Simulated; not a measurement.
# B2N3Ce3Ni2, RPBE: a self-consistent calculation at fixed positions

Program: an electronic-structure code (development build), plane waves with its own PAW datasets. The cell is strained, with displaced atoms. It was generated, and needn't be a real material.

## Input

Lengths are in Å, energies in eV and positions fractional. Keys for the starting density, mixing and convergence are left out.

```yaml
crystal:
  lattice:
    - [0.021641, 3.540058, 0.028141]
    - [3.531334, 0.021641, 0.039504]
    - [1.664632, 1.701169, -9.927056]
  atoms:
    - { symbol: B, position: [0.192276, 0.201996, 0.606822] }
    - { symbol: B, position: [0.809988, 0.800223, 0.397353] }
    - { symbol: "N", position: [0.115059, 0.116046, 0.771882] }
    - { symbol: "N", position: [0.904486, 0.89487, 0.232776] }
    - { symbol: Ce, position: [0.366198, 0.363191, 0.250866], spin: 1.0 }
    - { symbol: Ce, position: [0.622226, 0.636484, 0.749293], spin: 1.0 }
    - { symbol: "N", position: [0.506811, 0.499469, 0.004872] }
    - { symbol: Ce, position: [0.985833, 0.010262, 0.004104], spin: 1.0 }
    - { symbol: Ni, position: [0.250508, 0.740257, 0.495957], spin: 2.0 }
    - { symbol: Ni, position: [0.724148, 0.248494, 0.501552], spin: 2.0 }
kpoints:
  mp_grid: { grid: [5, 5, 2], shift: [0.5, 0.5, 0.0] }
magnetization:
  spin_polarized: true
  magnetic_field: 2.91
scf:
  occupations: { method: cold, width: 0.0951 }
hamiltonian:
  pseudopotentials: { kind: paw }
  xc: rpbe
basis:
  ecutwfc: 420
```

## Result

- Free energy: -32925.8758 eV per cell, -3292.5876 eV per atom (its zero depends on the PAW datasets)
- Energy extrapolated to zero smearing: -32925.8737 eV per cell
- Valence electrons: 93
- k-points at the start of the run: 26
- Spin: collinear
- Total spin moment of the cell: about 1.0 μB

Electrons near each atom are the smooth valence density's integral over a sphere (radii in Å: B 1.15, N 1.02, Ce 1.40, Ni 1.38). The spheres may overlap, only waves up to 11 Å⁻¹ are summed, and the values aren't ionic charges. The spin moments are the program's own, from other spheres that don't overlap.

| Atom | Electrons | Spin moment, μB |
|---|---|---|
| B 1 | 3.21 | 0.00 |
| B 2 | 3.27 | 0.00 |
| N 3 | 4.97 | -0.01 |
| N 4 | 5.00 | -0.01 |
| Ce 5 | 9.52 | 0.24 |
| Ce 6 | 9.49 | 0.29 |
| N 7 | 4.83 | -0.01 |
| Ce 8 | 9.59 | 0.12 |
| Ni 9 | 18.39 | 0.08 |
| Ni 10 | 18.38 | 0.08 |

Long-wave Fourier components of the smooth valence density, as its integral over the cell times exp(-iG·r), in electrons:

| h k l | d, Å | Re | Im |
|---|---|---|---|
| 0 0 1 | 9.958 | -22.6 | -0.67 |
| 0 0 2 | 4.979 | 21.1 | 0.04 |
| 1 0 0 | 3.494 | -1.29 | -0.18 |
| 0 1 0 | 3.490 | 0.48 | -0.64 |
| 1 0 1 | 3.475 | 1.86 | 0.09 |
| 0 1 1 | 3.463 | 1.17 | -0.66 |
| 0 0 3 | 3.319 | -20.7 | -1.37 |
| 0 1 -1 | 3.146 | 2.92 | -0.24 |
| 1 0 -1 | 3.144 | 5.20 | 1.24 |
| 1 0 2 | 3.103 | 0.19 | 1.15 |
| 0 1 2 | 3.089 | -0.58 | -0.09 |
| 0 1 -2 | 2.672 | 2.06 | -0.16 |
| 1 0 -2 | 2.667 | -1.06 | 0.68 |
| 1 0 3 | 2.625 | 3.08 | 1.16 |

This state isn't known to be the ground state. An open f shell has many self-consistent states, and a run often ends in a higher one.
